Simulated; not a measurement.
# Al2H2Cl2, a composed functional: a self-consistent calculation at fixed positions

Program: an electronic-structure code (development build), plane waves with its own PAW datasets. The cell is a known structure type with other elements put in, at an estimated volume. It was generated, and needn't be a real material.

## Input

Lengths are in Å, energies in eV and positions fractional. Keys for the starting density, mixing and convergence are left out.

```yaml
crystal:
  lattice:
    - [3.896629, 0.0, 0.0]
    - [0.0, 3.896629, 0.0]
    - [0.0, 0.0, 6.366499]
  atoms:
    - { symbol: Al, position: [0.0, 0.5, 0.215] }
    - { symbol: Al, position: [0.5, 0.0, 0.785] }
    - { symbol: H, position: [0.0, 0.0, 0.0] }
    - { symbol: H, position: [0.5, 0.5, 0.0] }
    - { symbol: Cl, position: [0.0, 0.5, 0.65] }
    - { symbol: Cl, position: [0.5, 0.0, 0.35] }
kpoints:
  mp_grid: { grid: [5, 5, 3], shift: [0.0, 0.0, 0.5] }
magnetization:
  spin_polarized: false
scf:
  occupations: { method: fermi_dirac, width: 0.0124 }
  lower_state_search: "off"
hamiltonian:
  pseudopotentials: { kind: paw }
  xc: { exchange: { b88: 0.32, rpw86: 0.68 }, correlation: pbesol }
basis:
  ecutwfc: 420
```

## Result

- Free energy: -3316.3814 eV per cell, -552.7302 eV per atom (its zero depends on the PAW datasets)
- Energy extrapolated to zero smearing: -3316.3814 eV per cell
- Valence electrons: 22
- k-points at the start of the run: 12
- Spin: not polarised

Electrons near each atom are the smooth valence density's integral over a sphere (radii in Å: Al 1.40, H 0.66, Cl 1.28). The spheres may overlap, only waves up to 11 Å⁻¹ are summed, and the values aren't ionic charges.

| Atom | Electrons |
|---|---|
| Al 1 | 1.53 |
| Al 2 | 1.53 |
| H 3 | 0.58 |
| H 4 | 0.58 |
| Cl 5 | 6.21 |
| Cl 6 | 6.21 |

Long-wave Fourier components of the smooth valence density, as its integral over the cell times exp(-iG·r), in electrons:

| h k l | d, Å | Re | Im |
|---|---|---|---|
| 0 0 1 | 6.367 | -4.24 | 0.00 |
| 0 1 1 | 3.324 | 0.00 | -5.32 |
| 0 1 -1 | 3.324 | 0.00 | 5.32 |
| 1 0 1 | 3.324 | 0.00 | 5.32 |
| 1 0 -1 | 3.324 | 0.00 | -5.32 |
| 0 0 2 | 3.183 | -1.63 | 0.00 |
| 1 1 0 | 2.755 | -5.34 | 0.00 |
| 1 -1 0 | 2.755 | -5.34 | 0.00 |
| 1 1 1 | 2.529 | 4.27 | 0.00 |
| 1 1 -1 | 2.529 | 4.27 | 0.00 |
| 1 -1 1 | 2.529 | 4.27 | 0.00 |
| 1 -1 -1 | 2.529 | 4.27 | 0.00 |
| 0 1 2 | 2.465 | 0.00 | 4.92 |
| 0 1 -2 | 2.465 | 0.00 | -4.92 |

This state isn't known to be the ground state.
